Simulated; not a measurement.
# O8W2Ru2, a composed functional: a self-consistent calculation at fixed positions

Program: an electronic-structure code (development build), plane waves with its own PAW datasets. The cell is a known structure type with other elements put in, at an estimated volume. It was generated, and needn't be a real material.

## Input

Lengths are in Å, energies in eV and positions fractional. Keys for the starting density, mixing and convergence are left out.

```yaml
crystal:
  lattice:
    - [4.77449, 0.0, 0.0]
    - [0.0, 5.814801, 0.0]
    - [0.0, 0.0, 5.062505]
  atoms:
    - { symbol: O, position: [0.254, 0.3757, 0.3939] }
    - { symbol: O, position: [0.746, 0.3757, 0.1061] }
    - { symbol: O, position: [0.746, 0.6243, 0.6061] }
    - { symbol: O, position: [0.254, 0.6243, 0.8939] }
    - { symbol: W, position: [0.0, 0.1773, 0.25] }
    - { symbol: W, position: [0.0, 0.8227, 0.75] }
    - { symbol: O, position: [0.2176, 0.108, 0.9321] }
    - { symbol: O, position: [0.7824, 0.108, 0.5679] }
    - { symbol: O, position: [0.7824, 0.892, 0.0679] }
    - { symbol: O, position: [0.2176, 0.892, 0.4321] }
    - { symbol: Ru, position: [0.5, 0.6712, 0.25] }
    - { symbol: Ru, position: [0.5, 0.3288, 0.75] }
kpoints:
  mp_grid: { grid: [4, 3, 4], shift: [0.0, 0.5, 0.5] }
magnetization:
  spin_polarized: false
scf:
  occupations: { method: fermi_dirac }
  lower_state_search: "off"
hamiltonian:
  pseudopotentials: { kind: paw }
  xc: { exchange: b88, correlation: none }
basis:
  ecutwfc: 420
```

## Result

- Free energy: -36749.7793 eV per cell, -3062.4816 eV per atom (its zero depends on the PAW datasets)
- Energy extrapolated to zero smearing: -36749.6957 eV per cell
- Valence electrons: 108
- k-points at the start of the run: 16
- Spin: not polarised

Electrons near each atom are the smooth valence density's integral over a sphere (radii in Å: O 0.95, W 1.40, Ru 1.40). The spheres may overlap, only waves up to 11 Å⁻¹ are summed, and the values aren't ionic charges.

| Atom | Electrons |
|---|---|
| O 1 | 5.76 |
| O 2 | 5.76 |
| O 3 | 5.76 |
| O 4 | 5.76 |
| W 5 | 13.27 |
| W 6 | 13.27 |
| O 7 | 5.76 |
| O 8 | 5.76 |
| O 9 | 5.76 |
| O 10 | 5.76 |
| Ru 11 | 15.00 |
| Ru 12 | 15.00 |

Long-wave Fourier components of the smooth valence density, as its integral over the cell times exp(-iG·r), in electrons:

| h k l | d, Å | Re | Im |
|---|---|---|---|
| 0 1 0 | 5.815 | -1.46 | 0.00 |
| 1 0 0 | 4.774 | -1.19 | 0.00 |
| 0 1 1 | 3.818 | 0.64 | 0.00 |
| 0 1 -1 | 3.818 | -0.64 | 0.00 |
| 1 1 0 | 3.690 | 21.6 | 0.00 |
| 1 -1 0 | 3.690 | 21.6 | 0.00 |
| 1 1 1 | 2.982 | -28.4 | 0.00 |
| 1 1 -1 | 2.982 | 28.2 | 0.00 |
| 1 -1 1 | 2.982 | 28.4 | 0.00 |
| 1 -1 -1 | 2.982 | -28.2 | 0.00 |
| 0 2 0 | 2.907 | -14.8 | 0.00 |
| 0 0 2 | 2.531 | -13.8 | 0.00 |
| 0 2 1 | 2.521 | -6.61 | 0.00 |
| 0 2 -1 | 2.521 | 6.61 | 0.00 |

This state isn't known to be the ground state.
